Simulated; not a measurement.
# O8K4As4, PBE: a self-consistent calculation at fixed positions

Program: an electronic-structure code (development build), plane waves with its own PAW datasets. The cell matches entry 7222740 of the Crystallography Open Database, at 1.012 times its volume per atom.

## Input

Lengths are in Å, energies in eV and positions fractional. Keys for the starting density, mixing and convergence are left out.

```yaml
crystal:
  lattice:
    - [7.180573, 0.0, 0.0]
    - [0.0, 7.51102, 0.0]
    - [0.0, 0.0, 5.414071]
  atoms:
    - { symbol: O, position: [0.2826, 0.0573, 0.25] }
    - { symbol: O, position: [0.7174, 0.9427, 0.75] }
    - { symbol: O, position: [0.2826, 0.4427, 0.75] }
    - { symbol: O, position: [0.7174, 0.5573, 0.25] }
    - { symbol: K, position: [0.3654, 0.4028, 0.25] }
    - { symbol: K, position: [0.6346, 0.5972, 0.75] }
    - { symbol: K, position: [0.3654, 0.0972, 0.75] }
    - { symbol: K, position: [0.6346, 0.9028, 0.25] }
    - { symbol: O, position: [0.2623, 0.75, 0.0] }
    - { symbol: O, position: [0.7377, 0.25, 0.5] }
    - { symbol: O, position: [0.7377, 0.25, 0.0] }
    - { symbol: O, position: [0.2623, 0.75, 0.5] }
    - { symbol: As, position: [0.14339, 0.87423, 0.25] }
    - { symbol: As, position: [0.85661, 0.12577, 0.75] }
    - { symbol: As, position: [0.14339, 0.62577, 0.75] }
    - { symbol: As, position: [0.85661, 0.37423, 0.25] }
kpoints:
  mp_grid: { grid: [3, 3, 4], shift: [0.0, 0.0, 0.0] }
magnetization:
  spin_polarized: false
scf:
  occupations: { method: fermi_dirac }
  lower_state_search: "off"
hamiltonian:
  pseudopotentials: { kind: paw }
  xc: pbe
basis:
  ecutwfc: 420
```

## Result

- Free energy: -30119.9482 eV per cell, -1882.4968 eV per atom (its zero depends on the PAW datasets)
- Energy extrapolated to zero smearing: -30119.9482 eV per cell
- Valence electrons: 144
- k-points at the start of the run: 12
- Spin: not polarised

Electrons near each atom are the smooth valence density's integral over a sphere (radii in Å: O 0.95, K 1.40, As 1.40). The spheres may overlap, only waves up to 11 Å⁻¹ are summed, and the values aren't ionic charges.

| Atom | Electrons |
|---|---|
| O 1 | 5.74 |
| O 2 | 5.74 |
| O 3 | 5.74 |
| O 4 | 5.74 |
| K 5 | 7.86 |
| K 6 | 7.86 |
| K 7 | 7.86 |
| K 8 | 7.86 |
| O 9 | 5.74 |
| O 10 | 5.74 |
| O 11 | 5.74 |
| O 12 | 5.74 |
| As 13 | 15.18 |
| As 14 | 15.18 |
| As 15 | 15.18 |
| As 16 | 15.18 |

Long-wave Fourier components of the smooth valence density, as its integral over the cell times exp(-iG·r), in electrons:

| h k l | d, Å | Re | Im |
|---|---|---|---|
| 1 0 0 | 7.181 | 6.55 | 0.00 |
| 1 1 0 | 5.190 | 30.1 | 0.00 |
| 1 -1 0 | 5.190 | -30.1 | 0.00 |
| 0 2 0 | 3.756 | 3.03 | 0.00 |
| 1 1 1 | 3.747 | -28.5 | 0.00 |
| 1 1 -1 | 3.747 | 28.5 | 0.00 |
| 1 -1 1 | 3.747 | -28.5 | 0.00 |
| 1 -1 -1 | 3.747 | 28.5 | 0.00 |
| 2 0 0 | 3.590 | -50.2 | 0.00 |
| 1 2 0 | 3.328 | -6.96 | 0.00 |
| 1 -2 0 | 3.328 | -6.96 | 0.00 |
| 2 1 0 | 3.239 | 40.5 | 0.00 |
| 2 -1 0 | 3.239 | -40.5 | 0.00 |
| 0 2 1 | 3.086 | 47.6 | 0.00 |

This state isn't known to be the ground state.
